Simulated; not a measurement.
# Ti2O4, a composed functional: a self-consistent calculation at fixed positions

Program: an electronic-structure code (development build), plane waves with its own PAW datasets. The cell matches entry 4102355 of the Crystallography Open Database, at 0.983 times its volume per atom.

## Input

Lengths are in Å, energies in eV and positions fractional. Keys for the starting density, mixing and convergence are left out.

```yaml
crystal:
  lattice:
    - [4.56178, 0.0, 0.0]
    - [0.0, 4.56178, 0.0]
    - [0.0, 0.0, 2.940158]
  atoms:
    - { symbol: Ti, position: [0.0, 0.0, 0.0] }
    - { symbol: Ti, position: [0.5, 0.5, 0.5] }
    - { symbol: O, position: [0.30233, 0.30233, 0.0] }
    - { symbol: O, position: [0.19767, 0.80233, 0.5] }
    - { symbol: O, position: [0.69767, 0.69767, 0.0] }
    - { symbol: O, position: [0.80233, 0.19767, 0.5] }
kpoints:
  mp_grid: { grid: [4, 4, 6], shift: [0.0, 0.0, 0.5] }
magnetization:
  spin_polarized: false
scf:
  occupations: { method: fermi_dirac, width: 0.0423 }
  lower_state_search: "off"
hamiltonian:
  pseudopotentials: { kind: paw }
  xc: { exchange: r2scan, correlation: pbe }
basis:
  ecutwfc: 500
```

## Result

- Free energy: -7292.5823 eV per cell, -1215.4304 eV per atom (its zero depends on the PAW datasets)
- Energy extrapolated to zero smearing: -7292.5823 eV per cell
- Valence electrons: 48
- k-points at the start of the run: 18
- Spin: not polarised

Electrons near each atom are the smooth valence density's integral over a sphere (radii in Å: Ti 1.40, O 0.95). The spheres may overlap, only waves up to 11 Å⁻¹ are summed, and the values aren't ionic charges.

| Atom | Electrons |
|---|---|
| Ti 1 | 11.96 |
| Ti 2 | 11.96 |
| O 3 | 5.83 |
| O 4 | 5.83 |
| O 5 | 5.83 |
| O 6 | 5.83 |

Long-wave Fourier components of the smooth valence density, as its integral over the cell times exp(-iG·r), in electrons:

| h k l | d, Å | Re | Im |
|---|---|---|---|
| 1 1 0 | 3.226 | 16.9 | 0.00 |
| 1 -1 0 | 3.226 | 16.9 | 0.00 |
| 0 1 1 | 2.471 | 6.93 | 0.00 |
| 0 1 -1 | 2.471 | 6.93 | 0.00 |
| 1 0 1 | 2.471 | 6.93 | 0.00 |
| 1 0 -1 | 2.471 | 6.93 | 0.00 |
| 0 2 0 | 2.281 | -0.23 | 0.00 |
| 2 0 0 | 2.281 | -0.23 | 0.00 |
| 1 1 1 | 2.173 | -12.3 | 0.00 |
| 1 1 -1 | 2.173 | -12.3 | 0.00 |
| 1 -1 1 | 2.173 | 12.3 | 0.00 |
| 1 -1 -1 | 2.173 | 12.3 | 0.00 |
| 1 2 0 | 2.040 | 7.32 | 0.00 |
| 1 -2 0 | 2.040 | -7.32 | 0.00 |

This state isn't known to be the ground state.
